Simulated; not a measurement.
# Yb4Mg4Ru4, PBE: a self-consistent calculation at fixed positions

Program: an electronic-structure code (development build), plane waves with its own PAW datasets. The cell is a known structure type with other elements put in, then strained and with its atoms displaced. It was generated, and needn't be a real material.

## Input

Lengths are in Å, energies in eV and positions fractional. Keys for the starting density, mixing and convergence are left out.

```yaml
crystal:
  lattice:
    - [7.459202, 0.070641, 0.003832]
    - [0.041092, 4.351475, 0.03765]
    - [0.004468, 0.075468, 8.741094]
  atoms:
    - { symbol: Yb, position: [0.034751, 0.281252, 0.699522] }
    - { symbol: Yb, position: [0.459968, 0.714344, 0.18113] }
    - { symbol: Yb, position: [0.533846, 0.292408, 0.828144] }
    - { symbol: Yb, position: [0.968668, 0.784928, 0.339762] }
    - { symbol: Mg, position: [0.138085, 0.291422, 0.062838] }
    - { symbol: Mg, position: [0.343664, 0.728756, 0.564178] }
    - { symbol: Mg, position: [0.657649, 0.25453, 0.452543] }
    - { symbol: Mg, position: [0.867603, 0.777678, 0.93433] }
    - { symbol: Ru, position: [0.312185, 0.255537, 0.374489] }
    - { symbol: Ru, position: [0.252408, 0.748218, 0.881985] }
    - { symbol: Ru, position: [0.764034, 0.195655, 0.118337] }
    - { symbol: Ru, position: [0.73137, 0.719989, 0.620314] }
kpoints:
  mp_grid: { grid: [3, 4, 2], shift: [0.0, 0.5, 0.5] }
magnetization:
  spin_polarized: false
scf:
  occupations: { method: fermi_dirac }
  lower_state_search: "off"
hamiltonian:
  pseudopotentials: { kind: paw }
  xc: pbe
basis:
  ecutwfc: 420
```

## Result

- Free energy: -86388.5358 eV per cell, -7199.0446 eV per atom (its zero depends on the PAW datasets)
- Energy extrapolated to zero smearing: -86388.1225 eV per cell
- Valence electrons: 200
- k-points at the start of the run: 12
- Spin: not polarised

Electrons near each atom are the smooth valence density's integral over a sphere (radii in Å: Yb 1.40, Mg 1.40, Ru 1.40). The spheres may overlap, only waves up to 11 Å⁻¹ are summed, and the values aren't ionic charges.

| Atom | Electrons |
|---|---|
| Yb 1 | 21.97 |
| Yb 2 | 22.00 |
| Yb 3 | 21.99 |
| Yb 4 | 21.94 |
| Mg 5 | 9.00 |
| Mg 6 | 9.02 |
| Mg 7 | 9.10 |
| Mg 8 | 9.04 |
| Ru 9 | 14.98 |
| Ru 10 | 15.00 |
| Ru 11 | 14.94 |
| Ru 12 | 14.99 |

Long-wave Fourier components of the smooth valence density, as its integral over the cell times exp(-iG·r), in electrons:

| h k l | d, Å | Re | Im |
|---|---|---|---|
| 0 0 1 | 8.740 | 1.29 | 2.51 |
| 1 0 0 | 7.458 | -4.02 | -0.53 |
| 1 0 1 | 5.676 | -11.1 | 1.35 |
| 1 0 -1 | 5.671 | -9.40 | -6.30 |
| 0 0 2 | 4.370 | -20.9 | 6.37 |
| 0 1 0 | 4.350 | -9.87 | 0.71 |
| 0 1 1 | 3.922 | 22.3 | -14.7 |
| 0 1 -1 | 3.868 | -21.7 | 6.47 |
| 1 1 0 | 3.789 | 13.0 | 9.29 |
| 1 0 2 | 3.772 | 16.0 | 4.86 |
| 1 0 -2 | 3.769 | -16.1 | 2.85 |
| 2 0 0 | 3.729 | 16.1 | 8.54 |
| 1 -1 0 | 3.727 | 7.43 | 4.83 |
| 1 1 1 | 3.496 | 25.4 | -6.22 |

This state isn't known to be the ground state.
